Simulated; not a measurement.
# Fe2O4, PBE: a self-consistent calculation at fixed positions

Program: an electronic-structure code (development build), plane waves with its own PAW datasets. The cell is a known structure type with other elements put in, at an estimated volume. It was generated, and needn't be a real material.

## Input

Lengths are in Å, energies in eV and positions fractional. Keys for the starting density, mixing and convergence are left out.

```yaml
crystal:
  lattice:
    - [4.55817738, 0.0, 0.0]
    - [0.0, 4.55817738, 0.0]
    - [0.0, 0.0, 2.99632554]
  symmetry: { detect: false, time_reversal: true }
  atoms:
    - { symbol: Fe, position: [0.0, 0.0, 0.0], spin: 4.0 }
    - { symbol: Fe, position: [0.5, 0.5, 0.5], spin: -4.0 }
    - { symbol: O, position: [0.304, 0.304, 0.0] }
    - { symbol: O, position: [0.696, 0.696, 0.0] }
    - { symbol: O, position: [0.804, 0.196, 0.5] }
    - { symbol: O, position: [0.196, 0.804, 0.5] }
kpoints:
  mp_grid: { grid: [4, 4, 6], shift: [0.0, 0.0, 0.0] }
magnetization:
  spin_polarized: true
scf:
  occupations: { method: gaussian, width: 0.0349 }
hamiltonian:
  pseudopotentials: { kind: paw }
  xc: pbe
basis:
  ecutwfc: 420
```

## Result

- Free energy: -11227.4473 eV per cell, -1871.2412 eV per atom (its zero depends on the PAW datasets)
- Energy extrapolated to zero smearing: -11227.4468 eV per cell
- Valence electrons: 56
- k-points at the start of the run: 52
- Spin: collinear
- Total spin moment of the cell: about 0.0 μB

Electrons near each atom are the smooth valence density's integral over a sphere (radii in Å: Fe 1.40, O 0.95). The spheres may overlap, only waves up to 11 Å⁻¹ are summed, and the values aren't ionic charges. The spin moments are the program's own, from other spheres that don't overlap.

| Atom | Electrons | Spin moment, μB |
|---|---|---|
| Fe 1 | 16.28 | 2.15 |
| Fe 2 | 16.28 | -2.15 |
| O 3 | 5.59 | -0.06 |
| O 4 | 5.59 | -0.06 |
| O 5 | 5.59 | 0.06 |
| O 6 | 5.59 | 0.06 |

Long-wave Fourier components of the smooth valence density, as its integral over the cell times exp(-iG·r), in electrons:

| h k l | d, Å | Re | Im |
|---|---|---|---|
| 1 1 0 | 3.223 | 25.2 | 0.00 |
| 1 -1 0 | 3.223 | 25.2 | 0.00 |
| 0 1 1 | 2.504 | 14.9 | 0.00 |
| 0 1 -1 | 2.504 | 14.9 | 0.00 |
| 1 0 1 | 2.504 | 14.9 | 0.00 |
| 1 0 -1 | 2.504 | 14.9 | 0.00 |
| 0 2 0 | 2.279 | 7.92 | 0.00 |
| 2 0 0 | 2.279 | 7.92 | 0.00 |
| 1 1 1 | 2.195 | -11.9 | 0.00 |
| 1 1 -1 | 2.195 | -11.9 | 0.00 |
| 1 -1 1 | 2.195 | 11.9 | 0.00 |
| 1 -1 -1 | 2.195 | 11.9 | 0.00 |
| 1 2 0 | 2.038 | 7.27 | 0.00 |
| 1 -2 0 | 2.038 | -7.27 | 0.00 |

This state isn't known to be the ground state.
